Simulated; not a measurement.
# Sm2CdPb, PBE +U: a self-consistent calculation at fixed positions

Program: an electronic-structure code (development build), plane waves with its own PAW datasets. The cell is a known structure type with other elements put in, then strained and with its atoms displaced. It was generated, and needn't be a real material.

## Input

Lengths are in Å, energies in eV and positions fractional. Keys for the starting density, mixing and convergence are left out.

```yaml
crystal:
  lattice:
    - [0.001704, 3.87952, 3.870005]
    - [3.898976, -0.021991, 3.893701]
    - [3.85472, 3.85896, 0.022265]
  atoms:
    - { symbol: Sm, position: [0.526151, 0.550038, 0.461436] }
    - { symbol: Cd, position: [0.689056, 0.783167, 0.689863] }
    - { symbol: Pb, position: [0.984915, 0.944254, 0.065123] }
    - { symbol: Sm, position: [0.20474, 0.261861, 0.223863] }
kpoints:
  mp_grid: { grid: [4, 4, 4], shift: [0.5, 0.0, 0.0] }
magnetization:
  spin_polarized: false
scf:
  occupations: { method: methfessel_paxton, width: 0.203 }
hamiltonian:
  pseudopotentials: { kind: paw }
  xc: pbe
  hubbard:
    projectors: all-electron-ortho-atomic
    sites: [{ species: Sm, l: f, u_eff: 7.06 }]
basis:
  ecutwfc: 420
```

## Result

- Free energy: -36637.8014 eV per cell, -9159.4503 eV per atom (its zero depends on the PAW datasets)
- Energy extrapolated to zero smearing: -36637.7994 eV per cell
- Valence electrons: 66
- k-points at the start of the run: 32
- Spin: not polarised

Electrons near each atom are the smooth valence density's integral over a sphere (radii in Å: Sm 1.40, Cd 1.40, Pb 1.40). The spheres may overlap, only waves up to 11 Å⁻¹ are summed, and the values aren't ionic charges.

| Atom | Electrons |
|---|---|
| Sm 1 | 13.91 |
| Cd 2 | 18.82 |
| Pb 3 | 12.16 |
| Sm 4 | 13.90 |

Eigenvalues of the Hubbard occupation matrices (for one spin):

- Sm 1 4f: 0.00 0.00 0.00 0.00 0.98 0.99 0.99
- Sm 4 4f: 0.00 0.00 0.00 0.00 0.98 0.99 0.99

Long-wave Fourier components of the smooth valence density, as its integral over the cell times exp(-iG·r), in electrons:

| h k l | d, Å | Re | Im |
|---|---|---|---|
| 0 1 0 | 4.510 | 1.10 | 11.7 |
| 1 1 1 | 4.476 | 3.33 | 0.02 |
| 1 0 0 | 4.473 | -4.13 | 6.99 |
| 0 0 1 | 4.442 | -6.03 | -3.16 |
| 1 0 1 | 3.880 | -1.27 | -17.5 |
| 0 1 1 | 3.876 | -5.90 | -4.93 |
| 1 1 0 | 3.870 | -7.80 | -5.91 |
| 1 -1 0 | 2.757 | 32.5 | 9.36 |
| 1 2 1 | 2.755 | 32.6 | 4.94 |
| 0 1 -1 | 2.741 | 30.0 | -8.47 |
| 2 1 1 | 2.740 | 27.8 | 12.8 |
| 1 1 2 | 2.727 | 28.6 | 11.8 |
| 1 0 -1 | 2.723 | 33.7 | 1.10 |
| 0 2 1 | 2.352 | -1.52 | -0.18 |

This state isn't known to be the ground state.
